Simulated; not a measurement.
# ZnWO5Sr2, a composed functional: a self-consistent calculation at fixed positions

Program: an electronic-structure code (development build), plane waves with its own PAW datasets. The cell is a crystal's, with a point defect. It was generated, and needn't be a real material.

## Input

Lengths are in Å, energies in eV and positions fractional. Keys for the starting density, mixing and convergence are left out.

```yaml
crystal:
  lattice:
    - [-0.037668, 3.989918, 4.002998]
    - [3.956334, -0.003907, 3.969236]
    - [3.967321, 3.967144, -0.014894]
  atoms:
    - { symbol: Zn, position: [0.491248, 0.508231, 0.501127] }
    - { symbol: W, position: [0.996663, 0.992012, 0.008215] }
    - { symbol: O, position: [0.72099, 0.275893, 0.271178] }
    - { symbol: O, position: [0.281098, 0.731493, 0.264901] }
    - { symbol: O, position: [0.261839, 0.725017, 0.734582] }
    - { symbol: O, position: [0.733783, 0.274147, 0.730017] }
    - { symbol: O, position: [0.288879, 0.26495, 0.722247] }
    - { symbol: Sr, position: [0.258861, 0.240213, 0.244124] }
    - { symbol: Sr, position: [0.759404, 0.745843, 0.748889] }
kpoints:
  mp_grid: { grid: [4, 4, 4], shift: [0.5, 0.5, 0.5] }
magnetization:
  spin_polarized: false
scf:
  occupations: { method: gaussian, width: 0.0331 }
  lower_state_search: "off"
hamiltonian:
  pseudopotentials: { kind: paw }
  xc:
    exchange: { pbe: { weight: 1.0, kappa: 0.483, mu: 0.2003 } }
    correlation: pbe
total_charge: 2
basis:
  ecutwfc: 420
```

## Result

- Free energy: -23543.9038 eV per cell, -2615.9893 eV per atom (its zero depends on the PAW datasets)
- Energy extrapolated to zero smearing: -23543.9038 eV per cell
- Valence electrons: 74
- k-points at the start of the run: 32
- Spin: not polarised

Electrons near each atom are the smooth valence density's integral over a sphere (radii in Å: Zn 1.40, W 1.40, O 0.95, Sr 1.40). The spheres may overlap, only waves up to 11 Å⁻¹ are summed, and the values aren't ionic charges.

| Atom | Electrons |
|---|---|
| Zn 1 | 13.32 |
| W 2 | 11.79 |
| O 3 | 5.54 |
| O 4 | 5.59 |
| O 5 | 5.58 |
| O 6 | 5.54 |
| O 7 | 5.52 |
| Sr 8 | 7.93 |
| Sr 9 | 7.92 |

Long-wave Fourier components of the smooth valence density, as its integral over the cell times exp(-iG·r), in electrons:

| h k l | d, Å | Re | Im |
|---|---|---|---|
| 1 0 0 | 4.638 | -4.13 | -5.68 |
| 0 0 1 | 4.602 | -3.05 | 4.98 |
| 0 1 0 | 4.586 | -3.32 | -4.42 |
| 1 1 1 | 4.580 | -4.17 | -5.18 |
| 1 1 0 | 3.993 | 22.1 | 2.33 |
| 1 0 1 | 3.980 | 11.6 | 0.93 |
| 0 1 1 | 3.980 | 11.6 | -0.78 |
| 1 0 -1 | 2.836 | 19.6 | 0.81 |
| 2 1 1 | 2.826 | 19.6 | 3.41 |
| 1 -1 0 | 2.824 | 10.9 | -1.06 |
| 0 1 -1 | 2.813 | 19.3 | 1.96 |
| 1 1 2 | 2.805 | 10.8 | 0.16 |
| 1 2 1 | 2.802 | 19.3 | 0.62 |
| 2 1 0 | 2.419 | -1.91 | 3.36 |

This state isn't known to be the ground state.
